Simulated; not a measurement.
# Se4Cu2O10, PBE: a self-consistent calculation at fixed positions

Program: an electronic-structure code (development build), plane waves with its own PAW datasets. The cell is disordered. It was generated, and needn't be a real material.

## Input

Lengths are in Å, energies in eV and positions fractional. Keys for the starting density, mixing and convergence are left out.

```yaml
crystal:
  lattice:
    - [4.827326, -0.989049, -0.253537]
    - [0.40923, 7.713408, 0.126948]
    - [-1.620081, -0.950156, 6.683839]
  atoms:
    - { symbol: Se, position: [0.618439, 0.313165, 0.840437] }
    - { symbol: Se, position: [0.055912, 0.012994, 0.037429] }
    - { symbol: Se, position: [0.165075, 0.139961, 0.474745] }
    - { symbol: Se, position: [0.441469, 0.62681, 0.707067] }
    - { symbol: Cu, position: [0.447836, 0.75875, 0.170275] }
    - { symbol: Cu, position: [0.67486, 0.971914, 0.610666] }
    - { symbol: O, position: [0.974433, 0.709086, 0.282177] }
    - { symbol: O, position: [0.837852, 0.434173, 0.285426] }
    - { symbol: O, position: [0.412628, 0.30255, 0.132951] }
    - { symbol: O, position: [0.15701, 0.866506, 0.639107] }
    - { symbol: O, position: [0.282439, 0.431321, 0.369024] }
    - { symbol: O, position: [0.836209, 0.632051, 0.528566] }
    - { symbol: O, position: [0.716679, 0.284028, 0.495973] }
    - { symbol: O, position: [0.99204, 0.56677, 0.814853] }
    - { symbol: O, position: [0.71844, 0.14496, 0.207551] }
    - { symbol: O, position: [0.092856, 0.454548, 0.074503] }
kpoints:
  mp_grid: { grid: [4, 3, 3], shift: [0.0, 0.0, 0.0] }
magnetization:
  spin_polarized: false
scf:
  occupations: { method: fermi_dirac }
  lower_state_search: "off"
hamiltonian:
  pseudopotentials: { kind: paw }
  xc: pbe
basis:
  ecutwfc: 420
```

## Result

- Free energy: -40755.2892 eV per cell, -2547.2056 eV per atom (its zero depends on the PAW datasets)
- Energy extrapolated to zero smearing: -40755.0722 eV per cell
- Valence electrons: 162
- k-points at the start of the run: 19
- Spin: not polarised

Electrons near each atom are the smooth valence density's integral over a sphere (radii in Å: Se 1.40, Cu 1.40, O 0.95). The spheres may overlap, only waves up to 11 Å⁻¹ are summed, and the values aren't ionic charges.

| Atom | Electrons |
|---|---|
| Se 1 | 14.42 |
| Se 2 | 14.44 |
| Se 3 | 14.40 |
| Se 4 | 14.37 |
| Cu 5 | 17.75 |
| Cu 6 | 17.88 |
| O 7 | 5.19 |
| O 8 | 5.09 |
| O 9 | 5.18 |
| O 10 | 5.25 |
| O 11 | 5.18 |
| O 12 | 5.15 |
| O 13 | 5.22 |
| O 14 | 5.22 |
| O 15 | 5.22 |
| O 16 | 5.19 |

Long-wave Fourier components of the smooth valence density, as its integral over the cell times exp(-iG·r), in electrons:

| h k l | d, Å | Re | Im |
|---|---|---|---|
| 0 1 0 | 7.517 | 4.72 | 0.07 |
| 0 0 1 | 6.614 | -9.83 | -0.58 |
| 0 1 -1 | 5.472 | -7.08 | 1.16 |
| 1 0 0 | 4.690 | -10.7 | 2.91 |
| 0 1 1 | 4.578 | -8.30 | 0.30 |
| 1 0 -1 | 4.448 | 14.5 | 3.40 |
| 1 -1 0 | 4.370 | 0.16 | 9.81 |
| 1 -1 -1 | 3.934 | -7.90 | -4.71 |
| 0 2 0 | 3.758 | -0.84 | -6.03 |
| 1 1 -1 | 3.730 | 32.8 | -11.9 |
| 1 1 0 | 3.677 | 17.6 | -4.64 |
| 0 2 -1 | 3.551 | -7.30 | -4.25 |
| 1 -1 1 | 3.413 | 0.86 | -5.95 |
| 1 0 1 | 3.408 | -13.1 | -18.1 |

This state isn't known to be the ground state.
